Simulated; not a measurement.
# S4Rb2Fe2, RPBE: a self-consistent calculation at fixed positions

Program: an electronic-structure code (development build), plane waves with its own PAW datasets. The cell is a known structure type with other elements put in, at an estimated volume. It was generated, and needn't be a real material.

## Input

Lengths are in Å, energies in eV and positions fractional. Keys for the starting density, mixing and convergence are left out.

```yaml
crystal:
  lattice:
    - [0.0, 5.5301721, 0.0]
    - [6.03030488, -2.76508605, 0.0]
    - [3.38079836, 0.0, -6.31442864]
  atoms:
    - { symbol: S, position: [0.5357, 0.0714, 0.7101] }
    - { symbol: S, position: [0.4643, 0.9286, 0.2899] }
    - { symbol: Rb, position: [0.1752, 0.3504, 0.3686] }
    - { symbol: Rb, position: [0.8248, 0.6496, 0.6314] }
    - { symbol: Fe, position: [0.2493, 0.0, 0.0] }
    - { symbol: Fe, position: [0.7507, 0.0, 0.0] }
    - { symbol: S, position: [0.1783, 0.3566, 0.9093] }
    - { symbol: S, position: [0.8217, 0.6434, 0.0907] }
kpoints:
  mp_grid: { grid: [4, 4, 3], shift: [0.0, 0.5, 0.5] }
magnetization:
  spin_polarized: false
scf:
  occupations: { method: cold, width: 0.0948 }
  lower_state_search: "off"
hamiltonian:
  pseudopotentials: { kind: paw }
  xc: rpbe
basis:
  ecutwfc: 420
```

## Result

- Free energy: -19144.6607 eV per cell, -2393.0826 eV per atom (its zero depends on the PAW datasets)
- Energy extrapolated to zero smearing: -19144.6670 eV per cell
- Valence electrons: 74
- k-points at the start of the run: 16
- Spin: not polarised

Electrons near each atom are the smooth valence density's integral over a sphere (radii in Å: S 1.32, Rb 1.40, Fe 1.40). The spheres may overlap, only waves up to 11 Å⁻¹ are summed, and the values aren't ionic charges.

| Atom | Electrons |
|---|---|
| S 1 | 5.23 |
| S 2 | 5.23 |
| Rb 3 | 7.48 |
| Rb 4 | 7.48 |
| Fe 5 | 15.55 |
| Fe 6 | 15.55 |
| S 7 | 5.22 |
| S 8 | 5.22 |

Long-wave Fourier components of the smooth valence density, as the integral over the cell of the density times exp(-iG·r), in electrons:

| h k l | d, Å | Re | Im |
|---|---|---|---|
| 0 0 1 | 6.314 | 25.5 | 0.00 |
| 0 1 1 | 5.561 | 26.8 | 0.00 |
| 0 1 0 | 5.316 | 22.9 | 0.00 |
| 1 0 0 | 4.906 | 1.07 | 0.00 |
| 1 -1 0 | 4.906 | 1.07 | 0.00 |
| 1 0 1 | 4.362 | -4.07 | 0.00 |
| 1 -1 -1 | 4.362 | -4.07 | 0.00 |
| 0 1 2 | 3.547 | 29.5 | 0.00 |
| 1 0 -1 | 3.521 | 5.87 | 0.00 |
| 1 -1 1 | 3.521 | 5.87 | 0.00 |
| 0 1 -1 | 3.360 | 23.7 | 0.00 |
| 1 1 1 | 3.241 | -0.69 | 0.00 |
| 1 -2 -1 | 3.241 | -0.69 | 0.00 |
| 0 0 2 | 3.157 | 19.9 | 0.00 |

This state isn't known to be the ground state. Spin polarisation was switched off, and a magnetic state may lie much lower.
